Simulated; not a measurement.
# Pd2Mn5N2, a composed functional: a self-consistent calculation at fixed positions

Program: an electronic-structure code (development build), plane waves with its own PAW datasets. The cell is a crystal's, with a point defect. It was generated, and needn't be a real material.

## Input

Lengths are in Å, energies in eV and positions fractional. Keys for the starting density, mixing and convergence are left out.

```yaml
crystal:
  lattice:
    - [7.935644, 0.048331, -0.186056]
    - [0.024166, 3.936613, -0.054427]
    - [-0.093028, -0.054427, 4.017431]
  atoms:
    - { symbol: Pd, position: [0.995115, 0.030473, 0.988331] }
    - { symbol: Pd, position: [0.517631, 0.024804, 0.99428] }
    - { symbol: Mn, position: [0.986221, 0.572299, 0.468326] }
    - { symbol: Mn, position: [0.489111, 0.525169, 0.457648] }
    - { symbol: Mn, position: [0.252294, 0.011771, 0.552193] }
    - { symbol: Mn, position: [0.717864, 0.033159, 0.559462] }
    - { symbol: Mn, position: [0.22331, 0.516523, 0.913828] }
    - { symbol: "N", position: [0.214833, 0.43782, 0.499107] }
    - { symbol: "N", position: [0.776519, 0.494732, 0.513899] }
kpoints:
  mp_grid: { grid: [3, 5, 5], shift: [0.0, 0.5, 0.5] }
magnetization:
  spin_polarized: false
scf:
  occupations: { method: fermi_dirac }
  lower_state_search: "off"
hamiltonian:
  pseudopotentials: { kind: paw }
  xc:
    exchange: { pbe: { weight: 1.0, kappa: 0.676, mu: 0.1782 } }
    correlation: pbe
basis:
  ecutwfc: 420
```

## Result

- Free energy: -34052.5584 eV per cell, -3783.6176 eV per atom (its zero depends on the PAW datasets)
- Energy extrapolated to zero smearing: -34052.2856 eV per cell
- Valence electrons: 121
- k-points at the start of the run: 38
- Spin: not polarised

Electrons near each atom are the smooth valence density's integral over a sphere (radii in Å: Pd 1.40, Mn 1.40, N 1.02). The spheres may overlap, only waves up to 11 Å⁻¹ are summed, and the values aren't ionic charges.

| Atom | Electrons |
|---|---|
| Pd 1 | 17.19 |
| Pd 2 | 17.22 |
| Mn 3 | 15.36 |
| Mn 4 | 14.32 |
| Mn 5 | 15.16 |
| Mn 6 | 14.70 |
| Mn 7 | 15.23 |
| N 8 | 5.30 |
| N 9 | 4.88 |

Long-wave Fourier components of the smooth valence density, as its integral over the cell times exp(-iG·r), in electrons:

| h k l | d, Å | Re | Im |
|---|---|---|---|
| 1 0 0 | 7.929 | 1.21 | -11.5 |
| 0 0 1 | 4.013 | -15.5 | 10.8 |
| 2 0 0 | 3.964 | 9.49 | -7.19 |
| 0 1 0 | 3.935 | 8.88 | -1.40 |
| 1 0 -1 | 3.649 | -2.72 | -9.08 |
| 1 1 0 | 3.541 | -3.32 | 15.0 |
| 1 0 1 | 3.515 | 7.40 | -6.14 |
| 1 -1 0 | 3.509 | -5.97 | 8.81 |
| 2 0 -1 | 2.888 | 14.9 | 11.3 |
| 0 1 -1 | 2.848 | 17.2 | -11.7 |
| 2 1 0 | 2.809 | -3.17 | 0.30 |
| 2 -1 0 | 2.777 | 1.08 | -9.64 |
| 0 1 1 | 2.773 | 20.5 | 2.13 |
| 2 0 1 | 2.757 | 21.4 | -18.6 |

This state isn't known to be the ground state.
